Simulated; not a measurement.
# F6CrRb2K, r2SCAN: a self-consistent calculation at fixed positions

Program: an electronic-structure code (development build), plane waves with its own PAW datasets. The cell is a crystal's, with a point defect. It was generated, and needn't be a real material.

## Input

Lengths are in Å, energies in eV and positions fractional. Keys for the starting density, mixing and convergence are left out.

```yaml
crystal:
  lattice:
    - [-0.026482, 4.421381, 4.351298]
    - [4.268762, -0.018031, 4.342846]
    - [4.31969, 4.463858, -0.068959]
  atoms:
    - { symbol: F, position: [0.796791, 0.193081, 0.201747] }
    - { symbol: F, position: [0.221275, 0.793093, 0.235279] }
    - { symbol: F, position: [0.22994, 0.777528, 0.763161] }
    - { symbol: F, position: [0.76379, 0.218066, 0.797775] }
    - { symbol: Cr, position: [0.195015, 0.193719, 0.795311] }
    - { symbol: F, position: [0.797348, 0.773898, 0.207788] }
    - { symbol: Rb, position: [0.262688, 0.251422, 0.244256] }
    - { symbol: Rb, position: [0.729604, 0.739039, 0.780433] }
    - { symbol: K, position: [0.488508, 0.508109, 0.508134] }
    - { symbol: F, position: [0.009041, 0.014483, 0.968398] }
kpoints:
  mp_grid: { grid: [4, 4, 4], shift: [0.0, 0.5, 0.5] }
magnetization:
  spin_polarized: false
scf:
  occupations: { method: fermi_dirac }
  lower_state_search: "off"
hamiltonian:
  pseudopotentials: { kind: paw }
  xc: r2scan
total_charge: 2
basis:
  ecutwfc: 500
```

## Result

- Free energy: -16340.6575 eV per cell, -1634.0658 eV per atom (its zero depends on the PAW datasets)
- Energy extrapolated to zero smearing: -16340.4963 eV per cell
- Valence electrons: 81
- k-points at the start of the run: 32
- Spin: not polarised

Electrons near each atom are the smooth valence density's integral over a sphere (radii in Å: F 0.96, Cr 1.40, Rb 1.40, K 1.40). The spheres may overlap, only waves up to 11 Å⁻¹ are summed, and the values aren't ionic charges.

| Atom | Electrons |
|---|---|
| F 1 | 6.54 |
| F 2 | 6.56 |
| F 3 | 6.58 |
| F 4 | 6.56 |
| Cr 5 | 13.64 |
| F 6 | 6.51 |
| Rb 7 | 7.41 |
| Rb 8 | 7.41 |
| K 9 | 7.93 |
| F 10 | 6.64 |

Long-wave Fourier components of the smooth valence density, as its integral over the cell times exp(-iG·r), in electrons:

| h k l | d, Å | Re | Im |
|---|---|---|---|
| 0 0 1 | 5.119 | 10.6 | 6.10 |
| 1 0 0 | 5.054 | 8.18 | -5.56 |
| 0 1 0 | 5.039 | 10.2 | -4.12 |
| 1 1 1 | 5.013 | 9.83 | -3.16 |
| 1 0 1 | 4.451 | 18.3 | 3.08 |
| 1 1 0 | 4.381 | 12.0 | -5.59 |
| 0 1 1 | 4.307 | 19.0 | -1.96 |
| 0 1 -1 | 3.144 | 7.25 | -4.96 |
| 1 1 2 | 3.104 | 13.5 | 1.49 |
| 2 1 1 | 3.101 | 7.57 | -2.95 |
| 1 0 -1 | 3.099 | 7.37 | 1.12 |
| 1 -1 0 | 3.087 | 13.8 | 0.69 |
| 1 2 1 | 3.044 | 8.37 | -8.69 |
| 1 0 2 | 2.691 | -1.00 | 6.52 |

This state isn't known to be the ground state.
